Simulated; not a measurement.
# NaLi5Sn4, a composed functional: a self-consistent calculation at fixed positions

Program: an electronic-structure code (development build), plane waves with its own PAW datasets. The cell is strained, with displaced atoms. It was generated, and needn't be a real material.

## Input

Lengths are in Å, energies in eV and positions fractional. Keys for the starting density, mixing and convergence are left out.

```yaml
crystal:
  lattice:
    - [4.572975, 0.053429, -0.027827]
    - [-2.240217, 4.051162, -0.008907]
    - [-2.333533, 1.273423, 10.230638]
  atoms:
    - { symbol: Na, position: [0.522796, 0.489289, 0.491867] }
    - { symbol: Li, position: [0.553783, 0.416823, 0.787935] }
    - { symbol: Li, position: [0.952548, 0.082807, 0.810974] }
    - { symbol: Sn, position: [0.818661, 0.229952, 0.290594] }
    - { symbol: Sn, position: [0.64533, 0.31024, 0.008968] }
    - { symbol: Li, position: [0.86927, 0.151142, 0.56797] }
    - { symbol: Sn, position: [0.228495, 0.762532, 0.657045] }
    - { symbol: Li, position: [0.038377, 0.937045, 0.188207] }
    - { symbol: Sn, position: [0.358906, 0.671098, 0.935723] }
    - { symbol: Li, position: [0.193494, 0.853514, 0.449509] }
kpoints:
  mp_grid: { grid: [4, 3, 1], shift: [0, 0, 0] }
magnetization:
  spin_polarized: false
scf:
  occupations: { method: fermi_dirac }
hamiltonian:
  pseudopotentials: { kind: paw }
  xc:
    exchange: hjs_pbesol
    correlation: pbesol
    exx: { coeff: 0.337, omega: 0.178 }
basis:
  ecutwfc: 420
```

## Result

The hybrid ran on the mesh above. Its free energy and density were then corrected to a 5×5×2 mesh, by adding the change that a PBEsol run showed between the two meshes.

- Free energy: -26429.3407 eV per cell, -2642.9341 eV per atom (its zero depends on the PAW datasets)
- Valence electrons: 80
- k-points at the start of the run: 7
- Spin: not polarised

Electrons near each atom are the smooth valence density's integral over a sphere (radii in Å: Na 1.40, Li 1.40, Sn 1.40). The spheres may overlap, only waves up to 11 Å⁻¹ are summed, and the values aren't ionic charges.

| Atom | Electrons |
|---|---|
| Na 1 | 8.40 |
| Li 2 | 3.12 |
| Li 3 | 2.71 |
| Sn 4 | 12.25 |
| Sn 5 | 12.51 |
| Li 6 | 2.83 |
| Sn 7 | 12.51 |
| Li 8 | 2.65 |
| Sn 9 | 12.48 |
| Li 10 | 3.17 |

Long-wave Fourier components of the smooth valence density, as its integral over the cell times exp(-iG·r), in electrons:

| h k l | d, Å | Re | Im |
|---|---|---|---|
| 0 0 1 | 10.223 | 3.56 | 5.26 |
| 0 0 2 | 5.112 | 10.4 | 3.46 |
| 0 1 0 | 4.047 | -9.35 | -2.23 |
| 1 0 0 | 3.985 | -9.90 | 0.68 |
| 0 1 1 | 3.929 | -20.7 | -7.72 |
| 1 -1 -1 | 3.919 | -5.38 | 1.08 |
| 1 0 -1 | 3.911 | -24.8 | 9.85 |
| 1 -1 0 | 3.820 | -16.5 | 1.20 |
| 0 1 -1 | 3.616 | 14.2 | -0.46 |
| 1 0 1 | 3.542 | 9.60 | -2.50 |
| 1 -1 -2 | 3.518 | 15.3 | -9.29 |
| 0 0 3 | 3.408 | 14.0 | 13.1 |
| 1 0 -2 | 3.392 | -14.2 | 3.43 |
| 0 1 2 | 3.378 | -8.09 | -2.38 |

This state isn't known to be the ground state.
